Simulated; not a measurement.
# La2Sb2, PBE with spin-orbit coupling: a self-consistent calculation at fixed positions

Program: an electronic-structure code (development build), plane waves with its own PAW datasets. The cell is strained, with displaced atoms. It was generated, and needn't be a real material.

## Input

Lengths are in Å, energies in eV and positions fractional. Keys for the starting density, mixing and convergence are left out.

```yaml
crystal:
  lattice:
    - [-3.199232, 0.096536, 3.299211]
    - [3.257049, 0.143492, 3.357028]
    - [0.046956, 6.556717, 0.240028]
  atoms:
    - { symbol: La, position: [0.005985, 0.006515, 0.995663] }
    - { symbol: La, position: [0.485075, 0.481917, 0.496504] }
    - { symbol: Sb, position: [0.977925, 0.006348, 0.507155] }
    - { symbol: Sb, position: [0.513523, 0.526461, 0.988615] }
kpoints:
  mp_grid: { grid: [4, 4, 3], shift: [0.0, 0.0, 0.5] }
magnetization:
  noncollinear: true
  spin_orbit: true
scf:
  occupations: { method: fermi_dirac, width: 0.0497 }
hamiltonian:
  pseudopotentials: { kind: paw_fr }
  xc: pbe
basis:
  ecutwfc: 420
```

## Result

- Free energy: -25489.5930 eV per cell, -6372.3982 eV per atom (its zero depends on the PAW datasets)
- Energy extrapolated to zero smearing: -25489.5908 eV per cell
- Valence electrons: 52
- k-points at the start of the run: 26
- Spin: spinor wavefunctions, with every site's spin moment under 0.01 μB

Electrons near each atom are the smooth valence density's integral over a sphere (radii in Å: La 1.40, Sb 1.40). The spheres may overlap, only waves up to 11 Å⁻¹ are summed, and the values aren't ionic charges.

| Atom | Electrons |
|---|---|
| La 1 | 8.15 |
| La 2 | 8.15 |
| Sb 3 | 13.26 |
| Sb 4 | 13.25 |

Long-wave Fourier components of the smooth valence density, as its integral over the cell times exp(-iG·r), in electrons:

| h k l | d, Å | Re | Im |
|---|---|---|---|
| 0 0 1 | 6.543 | -0.02 | 1.60 |
| 0 1 0 | 4.669 | 0.19 | 0.43 |
| 1 0 0 | 4.591 | -0.04 | 1.76 |
| 0 1 1 | 3.914 | -10.2 | 2.66 |
| 1 0 1 | 3.832 | -10.2 | -0.26 |
| 0 1 -1 | 3.696 | -9.87 | 2.55 |
| 1 0 -1 | 3.689 | -9.85 | -0.25 |
| 1 1 0 | 3.321 | 28.2 | -0.87 |
| 0 0 2 | 3.272 | 28.0 | 0.95 |
| 1 -1 0 | 3.228 | 27.6 | 2.39 |
| 1 1 1 | 3.052 | -0.04 | -3.21 |
| 1 -1 -1 | 2.910 | 0.22 | -1.77 |
| 1 -1 1 | 2.879 | -0.02 | 0.26 |
| 1 1 -1 | 2.879 | -0.31 | -5.03 |

This state isn't known to be the ground state.
